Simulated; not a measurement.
# Co4Yb2, PBE: a self-consistent calculation at fixed positions

Program: an electronic-structure code (development build), plane waves with its own PAW datasets. The cell is a known structure type with other elements put in, at an estimated volume. It was generated, and needn't be a real material.

## Input

Lengths are in Å, energies in eV and positions fractional. Keys for the starting density, mixing and convergence are left out.

```yaml
crystal:
  lattice:
    - [0.0, 3.55569247, 3.55569247]
    - [3.55569247, 0.0, 3.55569247]
    - [3.55569247, 3.55569247, 0.0]
  atoms:
    - { symbol: Co, position: [0.625, 0.625, 0.625] }
    - { symbol: Co, position: [0.125, 0.625, 0.625] }
    - { symbol: Co, position: [0.625, 0.625, 0.125] }
    - { symbol: Co, position: [0.625, 0.125, 0.625] }
    - { symbol: Yb, position: [0.0, 0.0, 0.0] }
    - { symbol: Yb, position: [0.25, 0.25, 0.25] }
kpoints:
  mp_grid: { grid: [5, 5, 5], shift: [0.0, 0.0, 0.0] }
magnetization:
  spin_polarized: true
scf:
  occupations: { method: fermi_dirac }
hamiltonian:
  pseudopotentials: { kind: paw }
  xc: pbe
basis:
  ecutwfc: 420
```

## Result

- Free energy: -48095.3181 eV per cell, -8015.8864 eV per atom (its zero depends on the PAW datasets)
- Energy extrapolated to zero smearing: -48095.1331 eV per cell
- Valence electrons: 116
- k-points at the start of the run: 10
- Spin: collinear
- Total spin moment of the cell: about 5.5 μB

Electrons near each atom are the smooth valence density's integral over a sphere (radii in Å: Co 1.39, Yb 1.40). The spheres may overlap, only waves up to 11 Å⁻¹ are summed, and the values aren't ionic charges. The spin moments are the program's own, from other spheres that don't overlap.

| Atom | Electrons | Spin moment, μB |
|---|---|---|
| Co 1 | 16.83 | 1.42 |
| Co 2 | 16.83 | 1.42 |
| Co 3 | 16.83 | 1.42 |
| Co 4 | 16.83 | 1.42 |
| Yb 5 | 22.24 | 0.20 |
| Yb 6 | 22.24 | 0.20 |

Long-wave Fourier components of the smooth valence density, as its integral over the cell times exp(-iG·r), in electrons:

| h k l | d, Å | Re | Im |
|---|---|---|---|
| 0 1 0 | 4.106 | -1.12 | 1.12 |
| 1 0 0 | 4.106 | -1.12 | 1.12 |
| 1 1 1 | 4.106 | -1.12 | -1.12 |
| 0 0 1 | 4.106 | -1.12 | 1.12 |
| 0 1 -1 | 2.514 | 29.1 | 0.00 |
| 1 0 -1 | 2.514 | 29.1 | 0.00 |
| 1 1 2 | 2.514 | 29.1 | 0.00 |
| 1 2 1 | 2.514 | 29.1 | 0.00 |
| 1 -1 0 | 2.514 | 29.1 | 0.00 |
| 2 1 1 | 2.514 | 29.1 | 0.00 |
| 1 2 2 | 2.144 | 27.0 | -27.0 |
| 1 -1 1 | 2.144 | 27.0 | -27.0 |
| 1 -1 -1 | 2.144 | 27.0 | 27.0 |
| 2 1 2 | 2.144 | 27.0 | -27.0 |

This state isn't known to be the ground state.
